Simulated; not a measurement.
# La2Ru4, r2SCAN: a self-consistent calculation at fixed positions

Program: an electronic-structure code (development build), plane waves with its own PAW datasets. The cell is a known structure type with other elements put in, then strained and with its atoms displaced. It was generated, and needn't be a real material.

## Input

Lengths are in Å, energies in eV and positions fractional. Keys for the starting density, mixing and convergence are left out.

```yaml
crystal:
  lattice:
    - [0.051004, 3.996315, 3.836283]
    - [3.88763, 0.023088, 3.864199]
    - [3.856425, 3.993026, 0.054293]
  atoms:
    - { symbol: La, position: [0.00903, 0.988479, 0.991774] }
    - { symbol: La, position: [0.241698, 0.243705, 0.272602] }
    - { symbol: Ru, position: [0.639509, 0.64092, 0.593688] }
    - { symbol: Ru, position: [0.126575, 0.662551, 0.637969] }
    - { symbol: Ru, position: [0.607243, 0.613427, 0.143446] }
    - { symbol: Ru, position: [0.604973, 0.137834, 0.62464] }
kpoints:
  mp_grid: { grid: [4, 4, 4], shift: [0.5, 0.5, 0.5] }
magnetization:
  spin_polarized: false
scf:
  occupations: { method: fermi_dirac }
  lower_state_search: "off"
hamiltonian:
  pseudopotentials: { kind: paw }
  xc: r2scan
basis:
  ecutwfc: 500
```

## Result

- Free energy: -36092.5639 eV per cell, -6015.4273 eV per atom (its zero depends on the PAW datasets)
- Energy extrapolated to zero smearing: -36092.4386 eV per cell
- Valence electrons: 86
- k-points at the start of the run: 32
- Spin: not polarised

Electrons near each atom are the smooth valence density's integral over a sphere (radii in Å: La 1.40, Ru 1.40). The spheres may overlap, only waves up to 11 Å⁻¹ are summed, and the values aren't ionic charges.

| Atom | Electrons |
|---|---|
| La 1 | 8.38 |
| La 2 | 8.38 |
| Ru 3 | 15.17 |
| Ru 4 | 15.19 |
| Ru 5 | 15.16 |
| Ru 6 | 15.15 |

Long-wave Fourier components of the smooth valence density, as its integral over the cell times exp(-iG·r), in electrons:

| h k l | d, Å | Re | Im |
|---|---|---|---|
| 1 1 1 | 4.533 | -12.2 | -8.29 |
| 0 1 0 | 4.498 | -8.99 | 13.0 |
| 1 0 0 | 4.452 | -12.0 | 9.21 |
| 0 0 1 | 4.447 | -14.0 | 9.34 |
| 1 0 1 | 3.983 | 3.96 | 0.61 |
| 0 1 1 | 3.846 | -1.12 | 1.88 |
| 1 1 0 | 3.822 | 2.26 | -0.39 |
| 1 1 2 | 2.773 | 6.11 | -4.73 |
| 2 1 1 | 2.767 | 6.96 | 6.92 |
| 1 -1 0 | 2.760 | 7.06 | -3.82 |
| 0 1 -1 | 2.749 | 6.25 | -4.22 |
| 1 2 1 | 2.741 | 5.11 | -1.91 |
| 1 0 -1 | 2.683 | 5.99 | -3.70 |
| 2 1 2 | 2.397 | 10.3 | -14.8 |

This state isn't known to be the ground state.
